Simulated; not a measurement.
# GeSiPt2La, PBE: a self-consistent calculation at fixed positions

Program: an electronic-structure code (development build), plane waves with its own PAW datasets. The cell is a crystal's, with a point defect. It was generated, and needn't be a real material.

## Input

Lengths are in Å, energies in eV and positions fractional. Keys for the starting density, mixing and convergence are left out.

```yaml
crystal:
  lattice:
    - [-0.018628, 4.308819, -0.005602]
    - [4.295449, -0.018628, -0.001563]
    - [2.140202, 2.151517, -4.92312]
  atoms:
    - { symbol: Ge, position: [0.400791, 0.435567, 0.24284] }
    - { symbol: Si, position: [0.617813, 0.613408, 0.777268] }
    - { symbol: Pt, position: [0.771787, 0.26647, 0.498793] }
    - { symbol: Pt, position: [0.240628, 0.759257, 0.526134] }
    - { symbol: La, position: [0.986033, 0.990332, 0.02144] }
kpoints:
  mp_grid: { grid: [5, 5, 4], shift: [0.0, 0.5, 0.5] }
magnetization:
  spin_polarized: false
scf:
  occupations: { method: cold, width: 0.0721 }
  lower_state_search: "off"
hamiltonian:
  pseudopotentials: { kind: paw }
  xc: pbe
basis:
  ecutwfc: 420
```

## Result

- Free energy: -36231.2003 eV per cell, -7246.2401 eV per atom (its zero depends on the PAW datasets)
- Energy extrapolated to zero smearing: -36231.1996 eV per cell
- Valence electrons: 65
- k-points at the start of the run: 50
- Spin: not polarised

Electrons near each atom are the smooth valence density's integral over a sphere (radii in Å: Ge 1.40, Si 1.40, Pt 1.40, La 1.40). The spheres may overlap, only waves up to 11 Å⁻¹ are summed, and the values aren't ionic charges.

| Atom | Electrons |
|---|---|
| Ge 1 | 13.46 |
| Si 2 | 3.70 |
| Pt 3 | 17.16 |
| Pt 4 | 17.15 |
| La 5 | 8.26 |

Long-wave Fourier components of the smooth valence density, as its integral over the cell times exp(-iG·r), in electrons:

| h k l | d, Å | Re | Im |
|---|---|---|---|
| 0 0 1 | 4.920 | -21.1 | -8.12 |
| 1 0 1 | 3.951 | -2.80 | 7.27 |
| 1 0 0 | 3.943 | -1.92 | -4.73 |
| 0 1 1 | 3.938 | -2.09 | 8.58 |
| 0 1 0 | 3.936 | -6.36 | -2.68 |
| 1 -1 0 | 3.055 | -7.31 | 1.28 |
| 1 1 1 | 3.029 | -7.87 | -0.33 |
| 1 0 2 | 2.613 | 8.57 | 4.98 |
| 0 1 2 | 2.608 | 13.8 | 2.38 |
| 1 0 -1 | 2.606 | 4.64 | -6.35 |
| 0 1 -1 | 2.606 | 8.42 | -7.16 |
| 1 -1 1 | 2.597 | 24.1 | -8.93 |
| 1 -1 -1 | 2.594 | 19.8 | 10.8 |
| 1 1 2 | 2.582 | 17.0 | -12.7 |

This state isn't known to be the ground state.
